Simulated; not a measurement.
# Re4N8, a composed functional: a self-consistent calculation at fixed positions

Program: an electronic-structure code (development build), plane waves with its own PAW datasets. The cell matches entry 1552076 of the Crystallography Open Database, at 0.977 times its volume per atom.

## Input

Lengths are in Å, energies in eV and positions fractional. Keys for the starting density, mixing and convergence are left out.

```yaml
crystal:
  lattice:
    - [3.59762, 0.0, 0.0]
    - [0.0, 6.357906, 0.0]
    - [-1.797957, 0.0, 4.569059]
  atoms:
    - { symbol: Re, position: [0.3549, 0.34041, 0.19965] }
    - { symbol: Re, position: [0.6451, 0.84041, 0.30035] }
    - { symbol: Re, position: [0.6451, 0.65959, 0.80035] }
    - { symbol: Re, position: [0.3549, 0.15959, 0.69965] }
    - { symbol: "N", position: [0.194, 0.038, 0.0311] }
    - { symbol: "N", position: [0.806, 0.538, 0.4689] }
    - { symbol: "N", position: [0.806, 0.962, 0.9689] }
    - { symbol: "N", position: [0.194, 0.462, 0.5311] }
    - { symbol: "N", position: [0.259, 0.6381, 0.024] }
    - { symbol: "N", position: [0.741, 0.1381, 0.476] }
    - { symbol: "N", position: [0.741, 0.3619, 0.976] }
    - { symbol: "N", position: [0.259, 0.8619, 0.524] }
kpoints:
  mp_grid: { grid: [5, 3, 4], shift: [0.5, 0.5, 0.5] }
magnetization:
  spin_polarized: false
scf:
  occupations: { method: gaussian, width: 0.0248 }
  lower_state_search: "off"
hamiltonian:
  pseudopotentials: { kind: paw }
  xc: { exchange: { rpbe: 0.88, b88: 0.12 }, correlation: pbesol }
total_charge: 1
basis:
  ecutwfc: 420
```

## Result

- Free energy: -46702.9737 eV per cell, -3891.9145 eV per atom (its zero depends on the PAW datasets)
- Energy extrapolated to zero smearing: -46702.9717 eV per cell
- Valence electrons: 99
- k-points at the start of the run: 20
- Spin: not polarised

Electrons near each atom are the smooth valence density's integral over a sphere (radii in Å: Re 1.40, N 1.02). The spheres may overlap, only waves up to 11 Å⁻¹ are summed, and the values aren't ionic charges.

| Atom | Electrons |
|---|---|
| Re 1 | 14.33 |
| Re 2 | 14.33 |
| Re 3 | 14.33 |
| Re 4 | 14.33 |
| N 5 | 5.31 |
| N 6 | 5.31 |
| N 7 | 5.31 |
| N 8 | 5.31 |
| N 9 | 5.11 |
| N 10 | 5.11 |
| N 11 | 5.11 |
| N 12 | 5.11 |

Long-wave Fourier components of the smooth valence density, as its integral over the cell times exp(-iG·r), in electrons:

| h k l | d, Å | Re | Im |
|---|---|---|---|
| 0 1 1 | 3.710 | -2.00 | 0.00 |
| 0 1 -1 | 3.710 | -2.00 | 0.00 |
| 1 0 0 | 3.348 | -18.1 | 0.00 |
| 0 2 0 | 3.179 | -4.68 | 0.00 |
| 1 1 0 | 2.962 | -14.2 | 0.00 |
| 1 -1 0 | 2.962 | 14.2 | 0.00 |
| 1 1 -1 | 2.962 | -3.96 | 0.00 |
| 1 -1 -1 | 2.962 | -3.96 | 0.00 |
| 0 2 1 | 2.610 | 21.0 | 0.00 |
| 0 2 -1 | 2.610 | -21.0 | 0.00 |
| 1 0 -2 | 2.325 | 31.7 | 0.00 |
| 1 2 0 | 2.305 | 8.96 | 0.00 |
| 1 -2 0 | 2.305 | 8.96 | 0.00 |
| 1 2 -1 | 2.305 | 3.27 | 0.00 |

This state isn't known to be the ground state.
